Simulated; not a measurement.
# O6P2Cs2Ca4, PBE: a self-consistent calculation at fixed positions

Program: an electronic-structure code (development build), plane waves with its own PAW datasets. The cell is a known structure type with other elements put in, then strained and with its atoms displaced. It was generated, and needn't be a real material.

## Input

Lengths are in Å, energies in eV and positions fractional. Keys for the starting density, mixing and convergence are left out.

```yaml
crystal:
  lattice:
    - [6.489832, -0.037004, 0.029021]
    - [-0.034248, 5.929607, 0.007924]
    - [0.025952, 0.007656, 5.813065]
  atoms:
    - { symbol: O, position: [0.245544, 0.954953, 0.634119] }
    - { symbol: O, position: [0.237434, 0.553929, 0.63832] }
    - { symbol: O, position: [0.759759, 0.053916, 0.352285] }
    - { symbol: O, position: [0.757651, 0.45703, 0.356207] }
    - { symbol: P, position: [0.250844, 0.748762, 0.769864] }
    - { symbol: P, position: [0.754485, 0.258108, 0.201886] }
    - { symbol: O, position: [0.25353, 0.744676, 0.032953] }
    - { symbol: O, position: [0.759745, 0.230305, 0.973034] }
    - { symbol: Cs, position: [0.750263, 0.758226, 0.87644] }
    - { symbol: Cs, position: [0.253321, 0.255244, 0.1466] }
    - { symbol: Ca, position: [0.483703, 0.755094, 0.366176] }
    - { symbol: Ca, position: [0.01285, 0.748812, 0.372939] }
    - { symbol: Ca, position: [0.988871, 0.246695, 0.631009] }
    - { symbol: Ca, position: [0.511096, 0.25722, 0.647973] }
kpoints:
  mp_grid: { grid: [3, 3, 3], shift: [0.5, 0.5, 0.5] }
magnetization:
  spin_polarized: false
scf:
  occupations: { method: fermi_dirac }
  lower_state_search: "off"
hamiltonian:
  pseudopotentials: { kind: paw }
  xc: pbe
basis:
  ecutwfc: 420
```

## Result

- Free energy: -23519.9231 eV per cell, -1679.9945 eV per atom (its zero depends on the PAW datasets)
- Energy extrapolated to zero smearing: -23519.7652 eV per cell
- Valence electrons: 104
- k-points at the start of the run: 14
- Spin: not polarised

Electrons near each atom are the smooth valence density's integral over a sphere (radii in Å: O 0.95, P 1.39, Cs 1.40, Ca 1.40). The spheres may overlap, only waves up to 11 Å⁻¹ are summed, and the values aren't ionic charges.

| Atom | Electrons |
|---|---|
| O 1 | 6.00 |
| O 2 | 6.08 |
| O 3 | 5.95 |
| O 4 | 5.96 |
| P 5 | 10.00 |
| P 6 | 10.29 |
| O 7 | 5.87 |
| O 8 | 6.11 |
| Cs 9 | 6.81 |
| Cs 10 | 6.82 |
| Ca 11 | 8.68 |
| Ca 12 | 8.72 |
| Ca 13 | 8.70 |
| Ca 14 | 8.65 |

Long-wave Fourier components of the smooth valence density, as its integral over the cell times exp(-iG·r), in electrons:

| h k l | d, Å | Re | Im |
|---|---|---|---|
| 1 0 0 | 6.489 | 1.35 | -0.40 |
| 0 1 0 | 5.929 | 0.37 | 0.19 |
| 0 0 1 | 5.813 | -14.7 | -0.50 |
| 1 -1 0 | 4.402 | -14.7 | 1.29 |
| 1 1 0 | 4.352 | 14.8 | 0.46 |
| 1 0 1 | 4.349 | 9.21 | 1.56 |
| 1 0 -1 | 4.311 | -12.0 | 2.06 |
| 0 1 1 | 4.157 | 5.60 | -0.41 |
| 0 1 -1 | 4.145 | -4.66 | -1.05 |
| 1 -1 1 | 3.516 | 0.33 | 1.60 |
| 1 -1 -1 | 3.503 | -0.65 | 1.04 |
| 1 1 1 | 3.498 | -0.68 | 1.58 |
| 1 1 -1 | 3.471 | 1.34 | 0.87 |
| 2 0 0 | 3.245 | -14.0 | 1.35 |

This state isn't known to be the ground state.
